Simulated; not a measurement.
# Ca2P2Cu2, a composed functional: a self-consistent calculation at fixed positions

Program: an electronic-structure code (development build), plane waves with its own PAW datasets. The cell is a known structure type with other elements put in, then strained and with its atoms displaced. It was generated, and needn't be a real material.

## Input

Lengths are in Å, energies in eV and positions fractional. Keys for the starting density, mixing and convergence are left out.

```yaml
crystal:
  lattice:
    - [4.280391, 0.026883, 0.029456]
    - [-2.116914, 3.525151, -0.063768]
    - [0.053908, -0.103635, 8.046442]
  atoms:
    - { symbol: Ca, position: [0.004926, 0.036605, 0.012399] }
    - { symbol: Ca, position: [0.042943, 0.979755, 0.511846] }
    - { symbol: P, position: [0.366013, 0.687226, 0.765301] }
    - { symbol: P, position: [0.664606, 0.329179, 0.240299] }
    - { symbol: Cu, position: [0.351074, 0.642422, 0.262105] }
    - { symbol: Cu, position: [0.652423, 0.357491, 0.737154] }
kpoints:
  mp_grid: { grid: [3, 3, 1], shift: [0, 0, 0] }
magnetization:
  spin_polarized: false
scf:
  occupations: { method: fermi_dirac }
hamiltonian:
  pseudopotentials: { kind: paw }
  xc:
    exchange: pbe
    correlation: pbe
    exx: { coeff: 0.479, omega: 0.191 }
basis:
  ecutwfc: 420
```

## Result

The hybrid ran on the mesh above. Its free energy and density were then corrected to a 5×5×3 mesh, by adding the change that a PBE run showed between the two meshes.

- Free energy: -18402.5315 eV per cell, -3067.0886 eV per atom (its zero depends on the PAW datasets)
- Valence electrons: 68
- k-points at the start of the run: 5
- Spin: not polarised

Electrons near each atom are the smooth valence density's integral over a sphere (radii in Å: Ca 1.40, P 1.39, Cu 1.40). The spheres may overlap, only waves up to 11 Å⁻¹ are summed, and the values aren't ionic charges.

| Atom | Electrons |
|---|---|
| Ca 1 | 8.35 |
| Ca 2 | 8.33 |
| P 3 | 4.59 |
| P 4 | 4.58 |
| Cu 5 | 18.66 |
| Cu 6 | 18.68 |

Long-wave Fourier components of the smooth valence density, as the integral over the cell of the density times exp(-iG·r), in electrons:

| h k l | d, Å | Re | Im |
|---|---|---|---|
| 0 0 1 | 8.044 | -2.14 | -0.05 |
| 0 0 2 | 4.022 | -24.6 | -2.05 |
| 1 0 0 | 3.683 | -9.00 | -1.42 |
| 1 -1 0 | 3.641 | 1.29 | -1.01 |
| 0 1 0 | 3.537 | -9.34 | -0.54 |
| 1 0 -1 | 3.352 | 22.4 | 1.43 |
| 1 -1 1 | 3.349 | 26.5 | 3.51 |
| 1 0 1 | 3.346 | -19.6 | 1.20 |
| 1 -1 -1 | 3.285 | -24.8 | 3.84 |
| 0 1 -1 | 3.271 | -18.3 | -2.19 |
| 0 1 1 | 3.207 | 20.8 | -1.76 |
| 1 -1 2 | 2.734 | 13.6 | -2.54 |
| 1 0 -2 | 2.719 | 24.0 | -0.25 |
| 1 0 2 | 2.713 | 31.2 | -3.38 |

This state isn't known to be the ground state.
